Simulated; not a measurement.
# Nb2I2, PBE: a self-consistent calculation at fixed positions

Program: an electronic-structure code (development build), plane waves with its own PAW datasets. The cell is a known structure type with other elements put in, at an estimated volume. It was generated, and needn't be a real material.

## Input

Lengths are in Å, energies in eV and positions fractional. Keys for the starting density, mixing and convergence are left out.

```yaml
crystal:
  lattice:
    - [4.282399, 0.0, 0.0]
    - [2.141199, -6.053456, 0.0]
    - [0.0, 0.0, -4.910234]
  atoms:
    - { symbol: Nb, position: [0.392, 0.216, 0.75] }
    - { symbol: Nb, position: [0.608, 0.784, 0.25] }
    - { symbol: I, position: [0.133, 0.734, 0.75] }
    - { symbol: I, position: [0.867, 0.266, 0.25] }
kpoints:
  mp_grid: { grid: [5, 3, 4], shift: [0.5, 0.5, 0.5] }
magnetization:
  spin_polarized: false
scf:
  occupations: { method: cold, width: 0.0394 }
  lower_state_search: "off"
hamiltonian:
  pseudopotentials: { kind: paw }
  xc: pbe
basis:
  ecutwfc: 420
```

## Result

- Free energy: -24124.8725 eV per cell, -6031.2181 eV per atom (its zero depends on the PAW datasets)
- Energy extrapolated to zero smearing: -24124.8719 eV per cell
- Valence electrons: 60
- k-points at the start of the run: 16
- Spin: not polarised

Electrons near each atom are the smooth valence density's integral over a sphere (radii in Å: Nb 1.40, I 1.40). The spheres may overlap, only waves up to 11 Å⁻¹ are summed, and the values aren't ionic charges.

| Atom | Electrons |
|---|---|
| Nb 1 | 10.92 |
| Nb 2 | 10.92 |
| I 3 | 14.99 |
| I 4 | 14.99 |

Long-wave Fourier components of the smooth valence density, as its integral over the cell times exp(-iG·r), in electrons:

| h k l | d, Å | Re | Im |
|---|---|---|---|
| 0 1 0 | 6.053 | 1.69 | 0.00 |
| 1 1 0 | 4.037 | 2.93 | 0.00 |
| 1 0 0 | 4.037 | 2.92 | 0.00 |
| 0 1 1 | 3.813 | -7.46 | 0.00 |
| 0 1 -1 | 3.813 | 7.46 | 0.00 |
| 1 1 1 | 3.119 | -24.2 | 0.00 |
| 1 1 -1 | 3.119 | 24.2 | 0.00 |
| 1 0 1 | 3.119 | 24.2 | 0.00 |
| 1 0 -1 | 3.119 | -24.2 | 0.00 |
| 0 2 0 | 3.027 | -32.0 | 0.00 |
| 1 2 0 | 2.937 | -10.2 | 0.00 |
| 1 -1 0 | 2.937 | -10.1 | 0.00 |
| 0 2 1 | 2.577 | 8.07 | 0.00 |
| 0 2 -1 | 2.577 | -8.07 | 0.00 |

This state isn't known to be the ground state.
